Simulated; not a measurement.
# Pt6Tl2Pb2, a composed functional: a self-consistent calculation at fixed positions

Program: an electronic-structure code (development build), plane waves with its own PAW datasets. The cell is a known structure type with other elements put in, at an estimated volume. It was generated, and needn't be a real material.

## Input

Lengths are in Å, energies in eV and positions fractional. Keys for the starting density, mixing and convergence are left out.

```yaml
crystal:
  lattice:
    - [3.779052, 0.0, 0.0]
    - [1.889526, -6.081209, 0.0]
    - [0.0, 0.0, -9.688263]
  atoms:
    - { symbol: Pt, position: [0.9224, 0.1552, 0.75] }
    - { symbol: Pt, position: [0.0776, 0.8448, 0.25] }
    - { symbol: Tl, position: [0.2489, 0.5022, 0.75] }
    - { symbol: Tl, position: [0.7511, 0.4978, 0.25] }
    - { symbol: Pt, position: [0.6436, 0.7128, 0.9435] }
    - { symbol: Pt, position: [0.3564, 0.2872, 0.4435] }
    - { symbol: Pt, position: [0.3564, 0.2872, 0.0565] }
    - { symbol: Pt, position: [0.6436, 0.7128, 0.5565] }
    - { symbol: Pb, position: [0.0, 0.0, 0.0] }
    - { symbol: Pb, position: [0.0, 0.0, 0.5] }
kpoints:
  mp_grid: { grid: [5, 3, 2], shift: [0.5, 0.5, 0.5] }
magnetization:
  spin_polarized: false
scf:
  occupations: { method: fermi_dirac }
  lower_state_search: "off"
hamiltonian:
  pseudopotentials: { kind: paw }
  xc: { exchange: r2scan, correlation: pbe }
basis:
  ecutwfc: 500
```

## Result

- Free energy: -121956.8509 eV per cell, -12195.6851 eV per atom (its zero depends on the PAW datasets)
- Energy extrapolated to zero smearing: -121956.7548 eV per cell
- Valence electrons: 162
- k-points at the start of the run: 8
- Spin: not polarised

Electrons near each atom are the smooth valence density's integral over a sphere (radii in Å: Pt 1.40, Tl 1.40, Pb 1.40). The spheres may overlap, only waves up to 11 Å⁻¹ are summed, and the values aren't ionic charges.

| Atom | Electrons |
|---|---|
| Pt 1 | 16.95 |
| Pt 2 | 16.95 |
| Tl 3 | 11.25 |
| Tl 4 | 11.25 |
| Pt 5 | 16.89 |
| Pt 6 | 16.89 |
| Pt 7 | 16.89 |
| Pt 8 | 16.89 |
| Pb 9 | 12.37 |
| Pb 10 | 12.37 |

Long-wave Fourier components of the smooth valence density, as its integral over the cell times exp(-iG·r), in electrons:

| h k l | d, Å | Re | Im |
|---|---|---|---|
| 0 1 0 | 6.081 | 4.80 | 0.00 |
| 0 1 1 | 5.151 | 4.28 | 0.00 |
| 0 1 -1 | 5.151 | -4.28 | 0.00 |
| 0 0 2 | 4.844 | 16.6 | 0.00 |
| 0 1 2 | 3.789 | 11.5 | 0.00 |
| 0 1 -2 | 3.789 | 11.5 | 0.00 |
| 1 0 0 | 3.609 | 8.64 | 0.00 |
| 1 1 0 | 3.609 | 8.64 | 0.00 |
| 1 0 1 | 3.382 | -8.95 | 0.00 |
| 1 0 -1 | 3.382 | 8.95 | 0.00 |
| 1 1 1 | 3.382 | 8.95 | 0.00 |
| 1 1 -1 | 3.382 | -8.95 | 0.00 |
| 0 2 0 | 3.041 | -18.6 | 0.00 |
| 0 2 1 | 2.901 | 26.5 | 0.00 |

This state isn't known to be the ground state.
